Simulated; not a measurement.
# Cu4Ge2Rh6, r2SCAN: a self-consistent calculation at fixed positions

Program: an electronic-structure code (development build), plane waves with its own PAW datasets. The cell is a known structure type with other elements put in, at an estimated volume. It was generated, and needn't be a real material.

## Input

Lengths are in Å, energies in eV and positions fractional. Keys for the starting density, mixing and convergence are left out.

```yaml
crystal:
  lattice:
    - [6.056282, 0.0, 0.0]
    - [3.028141, -5.305677, 0.0]
    - [1.92295, 0.0, -5.743087]
  atoms:
    - { symbol: Cu, position: [0.91333, 0.17314, 0.50006] }
    - { symbol: Cu, position: [0.08647, 0.82686, 6.0e-05] }
    - { symbol: Cu, position: [0.26812, 0.49354, 0.49537] }
    - { symbol: Cu, position: [0.76166, 0.50646, 0.99537] }
    - { symbol: Ge, position: [0.61403, 0.82826, 0.47698] }
    - { symbol: Ge, position: [0.44229, 0.17174, 0.97698] }
    - { symbol: Rh, position: [0.3054, 0.1622, 0.35999] }
    - { symbol: Rh, position: [0.4676, 0.8378, 0.85999] }
    - { symbol: Rh, position: [0.63438, 0.50884, 0.36828] }
    - { symbol: Rh, position: [0.14322, 0.49116, 0.86828] }
    - { symbol: Rh, position: [0.9764, 0.8315, 0.37532] }
    - { symbol: Rh, position: [0.8079, 0.1685, 0.87532] }
kpoints:
  mp_grid: { grid: [4, 4, 3], shift: [0.0, 0.5, 0.5] }
magnetization:
  spin_polarized: false
scf:
  occupations: { method: gaussian, width: 0.2011 }
  lower_state_search: "off"
hamiltonian:
  pseudopotentials: { kind: paw }
  xc: r2scan
basis:
  ecutwfc: 500
```

## Result

- Free energy: -73606.5131 eV per cell, -6133.8761 eV per atom (its zero depends on the PAW datasets)
- Energy extrapolated to zero smearing: -73606.3906 eV per cell
- Valence electrons: 206
- k-points at the start of the run: 16
- Spin: not polarised

Electrons near each atom are the smooth valence density's integral over a sphere (radii in Å: Cu 1.40, Ge 1.40, Rh 1.40). The spheres may overlap, only waves up to 11 Å⁻¹ are summed, and the values aren't ionic charges.

| Atom | Electrons |
|---|---|
| Cu 1 | 19.73 |
| Cu 2 | 19.73 |
| Cu 3 | 19.78 |
| Cu 4 | 19.78 |
| Ge 5 | 14.53 |
| Ge 6 | 14.53 |
| Rh 7 | 16.79 |
| Rh 8 | 16.79 |
| Rh 9 | 17.02 |
| Rh 10 | 17.02 |
| Rh 11 | 16.98 |
| Rh 12 | 16.98 |

Long-wave Fourier components of the smooth valence density, as its integral over the cell times exp(-iG·r), in electrons:

| h k l | d, Å | Re | Im |
|---|---|---|---|
| 0 1 0 | 5.306 | -6.49 | 0.00 |
| 1 0 0 | 5.051 | 7.97 | 2.36 |
| 1 1 0 | 5.051 | 7.97 | 2.36 |
| 1 0 1 | 4.460 | 2.01 | 4.05 |
| 1 1 1 | 4.460 | -2.01 | -4.05 |
| 0 1 1 | 3.897 | 2.77 | 7.56 |
| 0 1 -1 | 3.897 | -2.77 | 7.56 |
| 1 0 -1 | 3.356 | 0.52 | 4.25 |
| 1 1 -1 | 3.356 | -0.52 | -4.25 |
| 1 2 0 | 3.012 | 1.31 | 0.01 |
| 1 -1 0 | 3.012 | 1.31 | 0.01 |
| 0 0 2 | 2.872 | 69.5 | 68.6 |
| 2 1 0 | 2.872 | 85.1 | 49.2 |
| 1 2 1 | 2.871 | 64.2 | 73.0 |

This state isn't known to be the ground state.
